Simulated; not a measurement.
# Ag6Se4Rb2, r2SCAN: a self-consistent calculation at fixed positions

Program: an electronic-structure code (development build), plane waves with its own PAW datasets. The cell is strained, with displaced atoms. It was generated, and needn't be a real material.

## Input

Lengths are in Å, energies in eV and positions fractional. Keys for the starting density, mixing and convergence are left out.

```yaml
crystal:
  lattice:
    - [0.036642, 4.414834, -0.068545]
    - [8.549044, -2.138181, -0.13874]
    - [3.861738, 0.155734, -8.169387]
  atoms:
    - { symbol: Ag, position: [0.051076, 0.10685, 0.601768] }
    - { symbol: Ag, position: [0.936353, 0.881951, 0.401297] }
    - { symbol: Se, position: [0.534461, 0.033416, 0.766705] }
    - { symbol: Se, position: [0.479364, 0.940105, 0.226704] }
    - { symbol: Ag, position: [0.607007, 0.191378, 0.358642] }
    - { symbol: Ag, position: [0.438856, 0.820057, 0.64392] }
    - { symbol: Ag, position: [0.672842, 0.371518, 0.573924] }
    - { symbol: Ag, position: [0.303431, 0.634043, 0.43983] }
    - { symbol: Se, position: [0.192374, 0.390548, 0.304002] }
    - { symbol: Se, position: [0.821099, 0.630215, 0.694963] }
    - { symbol: Rb, position: [0.110142, 0.255835, 0.961582] }
    - { symbol: Rb, position: [0.866435, 0.729336, 0.067807] }
kpoints:
  mp_grid: { grid: [4, 3, 3], shift: [0.5, 0.0, 0.0] }
magnetization:
  spin_polarized: false
scf:
  occupations: { method: gaussian, width: 0.0113 }
  lower_state_search: "off"
hamiltonian:
  pseudopotentials: { kind: paw }
  xc: r2scan
basis:
  ecutwfc: 500
```

## Result

- Free energy: -74097.7509 eV per cell, -6174.8126 eV per atom (its zero depends on the PAW datasets)
- Energy extrapolated to zero smearing: -74097.7509 eV per cell
- Valence electrons: 196
- k-points at the start of the run: 18
- Spin: not polarised

Electrons near each atom are the smooth valence density's integral over a sphere (radii in Å: Ag 1.40, Se 1.40, Rb 1.40). The spheres may overlap, only waves up to 11 Å⁻¹ are summed, and the values aren't ionic charges.

| Atom | Electrons |
|---|---|
| Ag 1 | 18.13 |
| Ag 2 | 18.14 |
| Se 3 | 15.17 |
| Se 4 | 15.14 |
| Ag 5 | 18.00 |
| Ag 6 | 18.13 |
| Ag 7 | 17.96 |
| Ag 8 | 18.05 |
| Se 9 | 15.01 |
| Se 10 | 15.05 |
| Rb 11 | 7.46 |
| Rb 12 | 7.46 |

Long-wave Fourier components of the smooth valence density, as its integral over the cell times exp(-iG·r), in electrons:

| h k l | d, Å | Re | Im |
|---|---|---|---|
| 0 0 1 | 8.087 | -75.2 | 0.52 |
| 0 1 0 | 7.672 | 22.3 | 4.64 |
| 0 1 1 | 7.469 | -5.77 | 1.16 |
| 0 1 -1 | 4.630 | 8.04 | -4.13 |
| 0 1 2 | 4.497 | -7.22 | -3.57 |
| 0 2 1 | 4.282 | 28.7 | 2.10 |
| 1 0 0 | 4.242 | -16.8 | 5.33 |
| 1 -1 0 | 4.239 | -17.4 | 5.33 |
| 0 0 2 | 4.043 | -13.6 | -4.58 |
| 1 0 1 | 4.017 | -12.0 | -3.75 |
| 1 -1 -1 | 3.908 | -10.5 | -1.61 |
| 0 2 0 | 3.836 | -6.15 | 4.11 |
| 0 2 2 | 3.735 | -23.3 | -6.41 |
| 1 -1 1 | 3.618 | 16.9 | 1.35 |

This state isn't known to be the ground state.
